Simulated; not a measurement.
# In2Ag2Ta2, r2SCAN: a self-consistent calculation at fixed positions

Program: an electronic-structure code (development build), plane waves with its own PAW datasets. The cell is a known structure type with other elements put in, then strained and with its atoms displaced. It was generated, and needn't be a real material.

## Input

Lengths are in Å, energies in eV and positions fractional. Keys for the starting density, mixing and convergence are left out.

```yaml
crystal:
  lattice:
    - [4.504918, -0.028532, -0.006833]
    - [-0.028532, 4.529543, -0.014953]
    - [-0.010652, -0.023308, 7.02303]
  atoms:
    - { symbol: In, position: [0.222088, 0.23322, 0.713252] }
    - { symbol: In, position: [0.764093, 0.755704, 0.270169] }
    - { symbol: Ag, position: [0.719354, 0.245118, 0.970704] }
    - { symbol: Ag, position: [0.266332, 0.770959, 0.027322] }
    - { symbol: Ta, position: [0.235237, 0.274655, 0.36115] }
    - { symbol: Ta, position: [0.76185, 0.833722, 0.644734] }
kpoints:
  mp_grid: { grid: [4, 4, 3], shift: [0.5, 0.5, 0.5] }
magnetization:
  spin_polarized: false
scf:
  occupations: { method: fermi_dirac, width: 0.0185 }
  lower_state_search: "off"
hamiltonian:
  pseudopotentials: { kind: paw }
  xc: r2scan
basis:
  ecutwfc: 500
```

## Result

- Free energy: -46314.1477 eV per cell, -7719.0246 eV per atom (its zero depends on the PAW datasets)
- Energy extrapolated to zero smearing: -46314.1430 eV per cell
- Valence electrons: 90
- k-points at the start of the run: 24
- Spin: not polarised

Electrons near each atom are the smooth valence density's integral over a sphere (radii in Å: In 1.40, Ag 1.40, Ta 1.40). The spheres may overlap, only waves up to 11 Å⁻¹ are summed, and the values aren't ionic charges.

| Atom | Electrons |
|---|---|
| In 1 | 11.72 |
| In 2 | 11.58 |
| Ag 3 | 18.02 |
| Ag 4 | 18.01 |
| Ta 5 | 10.80 |
| Ta 6 | 10.80 |

Long-wave Fourier components of the smooth valence density, as its integral over the cell times exp(-iG·r), in electrons:

| h k l | d, Å | Re | Im |
|---|---|---|---|
| 0 0 1 | 7.023 | 16.1 | 0.26 |
| 0 1 0 | 4.529 | 7.25 | -1.25 |
| 1 0 0 | 4.505 | -0.41 | -0.08 |
| 0 1 -1 | 3.818 | -10.9 | -2.92 |
| 1 0 -1 | 3.797 | -5.48 | 0.52 |
| 0 1 1 | 3.795 | 11.5 | 6.33 |
| 1 0 1 | 3.786 | -5.64 | 1.30 |
| 0 0 2 | 3.511 | 7.34 | -1.23 |
| 1 -1 0 | 3.214 | 2.70 | 2.43 |
| 1 1 0 | 3.174 | -2.36 | 3.01 |
| 1 -1 1 | 2.925 | -35.9 | -5.54 |
| 1 -1 -1 | 2.920 | -32.6 | -4.60 |
| 1 1 -1 | 2.900 | 33.9 | -3.45 |
| 1 1 1 | 2.885 | 32.5 | -0.92 |

This state isn't known to be the ground state.
